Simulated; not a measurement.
# K3Au3Sb2, r2SCAN: a self-consistent calculation at fixed positions

Program: an electronic-structure code (development build), plane waves with its own PAW datasets. The cell is a known structure type with other elements put in, at an estimated volume. It was generated, and needn't be a real material.

## Input

Lengths are in Å, energies in eV and positions fractional. Keys for the starting density, mixing and convergence are left out.

```yaml
crystal:
  lattice:
    - [3.143052, 5.443924, 0.0]
    - [-3.143052, 5.443924, 0.0]
    - [-3.143052, 1.814638, 7.053939]
  atoms:
    - { symbol: K, position: [0.5, 0.0, 0.5] }
    - { symbol: K, position: [0.0813, 0.8374, 0.2439] }
    - { symbol: K, position: [0.9187, 0.1626, 0.7561] }
    - { symbol: Au, position: [0.5, 0.5, 0.0] }
    - { symbol: Au, position: [0.0, 0.5, 0.0] }
    - { symbol: Au, position: [0.5, 0.0, 0.0] }
    - { symbol: Sb, position: [0.2471, 0.5058, 0.7413] }
    - { symbol: Sb, position: [0.7529, 0.4942, 0.2587] }
kpoints:
  mp_grid: { grid: [4, 4, 3], shift: [0.0, 0.0, 0.0] }
magnetization:
  spin_polarized: false
scf:
  occupations: { method: fermi_dirac }
  lower_state_search: "off"
hamiltonian:
  pseudopotentials: { kind: paw }
  xc: r2scan
basis:
  ecutwfc: 500
```

## Result

- Free energy: -57120.3228 eV per cell, -7140.0404 eV per atom (its zero depends on the PAW datasets)
- Energy extrapolated to zero smearing: -57120.3225 eV per cell
- Valence electrons: 114
- k-points at the start of the run: 17
- Spin: not polarised

Electrons near each atom are the smooth valence density's integral over a sphere (radii in Å: K 1.40, Au 1.40, Sb 1.40). The spheres may overlap, only waves up to 11 Å⁻¹ are summed, and the values aren't ionic charges.

| Atom | Electrons |
|---|---|
| K 1 | 7.79 |
| K 2 | 7.84 |
| K 3 | 7.84 |
| Au 4 | 17.95 |
| Au 5 | 17.95 |
| Au 6 | 17.95 |
| Sb 7 | 13.35 |
| Sb 8 | 13.35 |

Long-wave Fourier components of the smooth valence density, as its integral over the cell times exp(-iG·r), in electrons:

| h k l | d, Å | Re | Im |
|---|---|---|---|
| 0 0 1 | 7.054 | 43.3 | 0.00 |
| 0 1 1 | 5.272 | -10.4 | 0.00 |
| 1 0 0 | 5.272 | -10.4 | 0.00 |
| 1 1 0 | 5.272 | -10.4 | 0.00 |
| 1 1 1 | 4.841 | -25.7 | 0.00 |
| 0 1 0 | 4.841 | -25.7 | 0.00 |
| 1 0 -1 | 4.841 | -25.7 | 0.00 |
| 0 1 2 | 3.794 | 7.63 | 0.00 |
| 1 0 1 | 3.794 | 7.63 | 0.00 |
| 1 1 -1 | 3.794 | 7.63 | 0.00 |
| 0 0 2 | 3.527 | 14.1 | 0.00 |
| 0 1 -1 | 3.341 | -25.5 | 0.00 |
| 1 0 -2 | 3.341 | -25.5 | 0.00 |
| 1 1 2 | 3.341 | -25.5 | 0.00 |

This state isn't known to be the ground state.
